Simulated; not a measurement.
# AuC2N2Se2, r2SCAN: a self-consistent calculation at fixed positions

Program: an electronic-structure code (development build), plane waves with its own PAW datasets. The cell is a known structure type with other elements put in, at an estimated volume, with no exact symmetry. It was generated, and needn't be a real material.

## Input

Lengths are in Å, energies in eV and positions fractional. Keys for the starting density, mixing and convergence are left out.

```yaml
crystal:
  lattice:
    - [4.02004828, -0.04653487, -0.04591633]
    - [1.64301512, 5.3630614, -0.04990185]
    - [0.45228431, 1.10568932, 6.17001343]
  atoms:
    - { symbol: Au, position: [0.002685, 0.01137, 0.014298] }
    - { symbol: C, position: [0.212397, 0.528849, 0.776665] }
    - { symbol: C, position: [0.751937, 0.481729, 0.216205] }
    - { symbol: "N", position: [0.93737, 0.275076, 0.138951] }
    - { symbol: "N", position: [0.147867, 0.720047, 0.858819] }
    - { symbol: Se, position: [0.328611, 0.232801, 0.723045] }
    - { symbol: Se, position: [0.653148, 0.819771, 0.278661] }
kpoints:
  mp_grid: { grid: [5, 4, 3], shift: [0.5, 0.0, 0.5] }
magnetization:
  spin_polarized: false
scf:
  occupations: { method: fermi_dirac }
  lower_state_search: "off"
hamiltonian:
  pseudopotentials: { kind: paw }
  xc: r2scan
basis:
  ecutwfc: 500
```

## Result

- Free energy: -25385.9792 eV per cell, -3626.5685 eV per atom (its zero depends on the PAW datasets)
- Energy extrapolated to zero smearing: -25385.9320 eV per cell
- Valence electrons: 69
- k-points at the start of the run: 31
- Spin: not polarised

Electrons near each atom are the smooth valence density's integral over a sphere (radii in Å: Au 1.40, C 1.06, N 1.02, Se 1.40). The spheres may overlap, only waves up to 11 Å⁻¹ are summed, and the values aren't ionic charges.

| Atom | Electrons |
|---|---|
| Au 1 | 18.62 |
| C 2 | 4.68 |
| C 3 | 3.98 |
| N 4 | 5.33 |
| N 5 | 5.30 |
| Se 6 | 15.51 |
| Se 7 | 15.14 |

Long-wave Fourier components of the smooth valence density, as its integral over the cell times exp(-iG·r), in electrons:

| h k l | d, Å | Re | Im |
|---|---|---|---|
| 0 0 1 | 6.181 | 18.7 | -1.37 |
| 0 1 0 | 5.302 | 15.3 | -2.18 |
| 0 1 1 | 4.415 | 28.8 | -6.51 |
| 1 0 0 | 3.857 | 7.58 | -2.60 |
| 0 1 -1 | 3.722 | -5.64 | 4.20 |
| 1 1 0 | 3.633 | -6.13 | 0.49 |
| 1 1 1 | 3.319 | 2.61 | -1.74 |
| 1 0 1 | 3.285 | 44.8 | -1.39 |
| 1 0 -1 | 3.260 | -8.93 | -0.61 |
| 0 0 2 | 3.091 | -14.4 | -2.10 |
| 1 1 -1 | 2.974 | 31.5 | -2.31 |
| 0 1 2 | 2.894 | -3.57 | -0.88 |
| 1 -1 0 | 2.776 | 19.0 | 4.85 |
| 0 2 0 | 2.651 | -8.07 | 3.68 |

This state isn't known to be the ground state.
